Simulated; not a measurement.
# BiF3Ni, a composed functional: a self-consistent calculation at fixed positions

Program: an electronic-structure code (development build), plane waves with its own PAW datasets. The cell is a known structure type with other elements put in, then strained and with its atoms displaced. It was generated, and needn't be a real material.

## Input

Lengths are in Å, energies in eV and positions fractional. Keys for the starting density, mixing and convergence are left out.

```yaml
crystal:
  lattice:
    - [3.837573, -0.021586, 0.010792]
    - [-0.021586, 3.865572, -0.002756]
    - [0.010792, -0.002756, 3.850966]
  atoms:
    - { symbol: Bi, position: [0.003964, 0.014847, 0.966259] }
    - { symbol: F, position: [0.971817, 0.53601, 0.515109] }
    - { symbol: F, position: [0.501658, 0.022367, 0.503746] }
    - { symbol: F, position: [0.537286, 0.522452, 0.963999] }
    - { symbol: Ni, position: [0.431555, 0.514222, 0.515964], spin: 2.0 }
kpoints:
  mp_grid: { grid: [3, 3, 3], shift: [0, 0, 0] }
magnetization:
  spin_polarized: true
scf:
  occupations: { method: fermi_dirac }
hamiltonian:
  pseudopotentials: { kind: paw }
  xc: { exchange: pbe, correlation: pbe, exx: { coeff: 0.223 } }
basis:
  ecutwfc: 420
```

## Result

The hybrid ran on the mesh above. Its free energy and density were then corrected to a 5×5×5 mesh, by adding the change that a PBE run showed between the two meshes.

- Free energy: -20656.7169 eV per cell, -4131.3434 eV per atom (its zero depends on the PAW datasets)
- Valence electrons: 54
- k-points at the start of the run: 14
- Spin: collinear
- Total spin moment of the cell: about 1.9 μB

Electrons near each atom are the smooth valence density's integral over a sphere (radii in Å: Bi 1.40, F 0.96, Ni 1.38). The spheres may overlap, only waves up to 11 Å⁻¹ are summed, and the values aren't ionic charges. The spin moments are the program's own, from other spheres that don't overlap.

| Atom | Electrons | Spin moment, μB |
|---|---|---|
| Bi 1 | 12.68 | 0.00 |
| F 2 | 6.85 | 0.04 |
| F 3 | 6.80 | 0.07 |
| F 4 | 6.83 | 0.07 |
| Ni 5 | 18.57 | 1.63 |

Long-wave Fourier components of the smooth valence density, as its integral over the cell times exp(-iG·r), in electrons:

| h k l | d, Å | Re | Im |
|---|---|---|---|
| 0 1 0 | 3.865 | -10.8 | 1.75 |
| 0 0 1 | 3.851 | -11.3 | 5.59 |
| 1 0 0 | 3.837 | -9.58 | -3.92 |
| 1 -1 0 | 2.739 | 13.5 | 3.70 |
| 0 1 -1 | 2.730 | 14.7 | -0.16 |
| 0 1 1 | 2.726 | 14.2 | -2.82 |
| 1 0 1 | 2.726 | 13.9 | 4.90 |
| 1 0 -1 | 2.711 | 13.4 | 5.83 |
| 1 1 0 | 2.708 | 13.5 | 2.61 |
| 1 -1 1 | 2.237 | 7.82 | -0.74 |
| 1 -1 -1 | 2.227 | 8.56 | -5.99 |
| 1 1 1 | 2.218 | 7.39 | -4.28 |
| 1 1 -1 | 2.212 | 7.20 | -9.44 |
| 0 2 0 | 1.933 | 25.0 | -6.42 |

This state isn't known to be the ground state.
